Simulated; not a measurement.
# Na6P2Se8, PBE: a self-consistent calculation at fixed positions

Program: an electronic-structure code (development build), plane waves with its own PAW datasets. The cell is a slab in vacuum. It was generated, and needn't be a real material.

## Input

Lengths are in Å, energies in eV and positions fractional. Keys for the starting density, mixing and convergence are left out.

```yaml
crystal:
  lattice:
    - [7.238291, 0.0, 0.0]
    - [-0.035023, 7.231419, 0.0]
    - [0.0, 0.0, 15.672456]
  atoms:
    - { symbol: Na, position: [0.984209, 0.519013, 0.141776] }
    - { symbol: Na, position: [0.484805, 0.023337, 0.220311] }
    - { symbol: Na, position: [0.500587, 0.971812, 0.438362] }
    - { symbol: Na, position: [0.96371, 0.470766, 0.382512] }
    - { symbol: Na, position: [0.003159, 0.999804, 0.405007] }
    - { symbol: Na, position: [0.513265, 0.520616, 0.185575] }
    - { symbol: P, position: [0.016238, 0.955654, 0.190013] }
    - { symbol: P, position: [0.515559, 0.469232, 0.405367] }
    - { symbol: Se, position: [0.312033, 0.362711, 0.015722] }
    - { symbol: Se, position: [0.381572, 0.691755, 0.340089] }
    - { symbol: Se, position: [0.684855, 0.664769, 0.011019] }
    - { symbol: Se, position: [0.672272, 0.302574, 0.333985] }
    - { symbol: Se, position: [0.834145, 0.165883, 0.114072] }
    - { symbol: Se, position: [0.830232, 0.802793, 0.245033] }
    - { symbol: Se, position: [0.197373, 0.857788, 0.0946] }
    - { symbol: Se, position: [0.15212, 0.168374, 0.244892] }
kpoints:
  mp_grid: { grid: [3, 3, 1], shift: [0.5, 0.5, 0.0] }
magnetization:
  spin_polarized: false
scf:
  occupations: { method: fermi_dirac }
  lower_state_search: "off"
hamiltonian:
  pseudopotentials: { kind: paw }
  xc: pbe
basis:
  ecutwfc: 420
```

## Result

- Free energy: -54183.2602 eV per cell, -3386.4538 eV per atom (its zero depends on the PAW datasets)
- Energy extrapolated to zero smearing: -54183.0454 eV per cell
- Valence electrons: 192
- k-points at the start of the run: 5
- Spin: not polarised

Electrons near each atom are the smooth valence density's integral over a sphere (radii in Å: Na 1.40, P 1.39, Se 1.40). The spheres may overlap, only waves up to 11 Å⁻¹ are summed, and the values aren't ionic charges.

| Atom | Electrons |
|---|---|
| Na 1 | 8.28 |
| Na 2 | 8.31 |
| Na 3 | 8.21 |
| Na 4 | 8.25 |
| Na 5 | 8.19 |
| Na 6 | 8.22 |
| P 7 | 5.92 |
| P 8 | 5.03 |
| Se 9 | 14.55 |
| Se 10 | 15.20 |
| Se 11 | 14.57 |
| Se 12 | 15.37 |
| Se 13 | 14.93 |
| Se 14 | 15.43 |
| Se 15 | 15.09 |
| Se 16 | 15.33 |

Long-wave Fourier components of the smooth valence density, as its integral over the cell times exp(-iG·r), in electrons:

| h k l | d, Å | Re | Im |
|---|---|---|---|
| 0 0 1 | 15.672 | 27.9 | -125 |
| 0 0 2 | 7.836 | -13.6 | -3.05 |
| 1 0 0 | 7.238 | -1.90 | 5.06 |
| 0 1 0 | 7.231 | 1.16 | 2.20 |
| 1 0 1 | 6.571 | 13.4 | -10.3 |
| 1 0 -1 | 6.571 | 2.84 | 1.92 |
| 0 1 1 | 6.566 | -9.16 | -7.09 |
| 0 1 -1 | 6.566 | -7.48 | 12.5 |
| 1 0 2 | 5.317 | -14.7 | -26.3 |
| 1 0 -2 | 5.317 | -5.86 | 15.3 |
| 0 1 2 | 5.314 | -15.0 | -7.68 |
| 0 1 -2 | 5.314 | -15.9 | 15.4 |
| 0 0 3 | 5.224 | 24.0 | -23.7 |
| 1 -1 0 | 5.128 | 17.0 | 0.14 |

This state isn't known to be the ground state.
